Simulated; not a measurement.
# Lu2Se2, PBEsol: a self-consistent calculation at fixed positions

Program: an electronic-structure code (development build), plane waves with its own PAW datasets. The cell is a known structure type with other elements put in, then strained and with its atoms displaced. It was generated, and needn't be a real material.

## Input

Lengths are in Å, energies in eV and positions fractional. Keys for the starting density, mixing and convergence are left out.

```yaml
crystal:
  lattice:
    - [4.241561, 0.001213, -0.009191]
    - [-2.11973, 3.660519, 0.006513]
    - [-0.014921, 0.003594, 6.847216]
  atoms:
    - { symbol: Lu, position: [0.323575, 0.649521, 0.001418] }
    - { symbol: Lu, position: [0.667541, 0.344424, 0.525359] }
    - { symbol: Se, position: [0.333529, 0.676218, 0.350639] }
    - { symbol: Se, position: [0.607731, 0.322498, 0.884101] }
kpoints:
  mp_grid: { grid: [5, 5, 3], shift: [0.5, 0.0, 0.0] }
magnetization:
  spin_polarized: false
scf:
  occupations: { method: fermi_dirac }
  lower_state_search: "off"
hamiltonian:
  pseudopotentials: { kind: paw }
  xc: pbesol
basis:
  ecutwfc: 420
```

## Result

- Free energy: -40074.8117 eV per cell, -10018.7029 eV per atom (its zero depends on the PAW datasets)
- Energy extrapolated to zero smearing: -40074.7415 eV per cell
- Valence electrons: 82
- k-points at the start of the run: 38
- Spin: not polarised

Electrons near each atom are the smooth valence density's integral over a sphere (radii in Å: Lu 1.40, Se 1.40). The spheres may overlap, only waves up to 11 Å⁻¹ are summed, and the values aren't ionic charges.

| Atom | Electrons |
|---|---|
| Lu 1 | 23.28 |
| Lu 2 | 23.02 |
| Se 3 | 15.35 |
| Se 4 | 15.49 |

Long-wave Fourier components of the smooth valence density, as its integral over the cell times exp(-iG·r), in electrons:

| h k l | d, Å | Re | Im |
|---|---|---|---|
| 0 0 1 | 6.847 | 2.59 | 1.35 |
| 1 0 0 | 3.671 | -33.6 | -3.49 |
| 1 -1 0 | 3.669 | -26.6 | -1.84 |
| 0 1 0 | 3.661 | -32.7 | -0.42 |
| 0 0 2 | 3.424 | 33.7 | 16.9 |
| 1 -1 -1 | 3.240 | -16.4 | 15.5 |
| 1 0 -1 | 3.240 | 12.9 | -17.6 |
| 1 0 1 | 3.231 | -17.9 | -22.9 |
| 0 1 1 | 3.230 | 16.2 | 14.7 |
| 1 -1 1 | 3.228 | 19.3 | 20.0 |
| 0 1 -1 | 3.227 | -19.1 | 16.1 |
| 1 -1 -2 | 2.509 | -9.72 | 1.91 |
| 1 0 -2 | 2.508 | -19.3 | 11.6 |
| 0 1 2 | 2.502 | -19.7 | -8.67 |

This state isn't known to be the ground state.
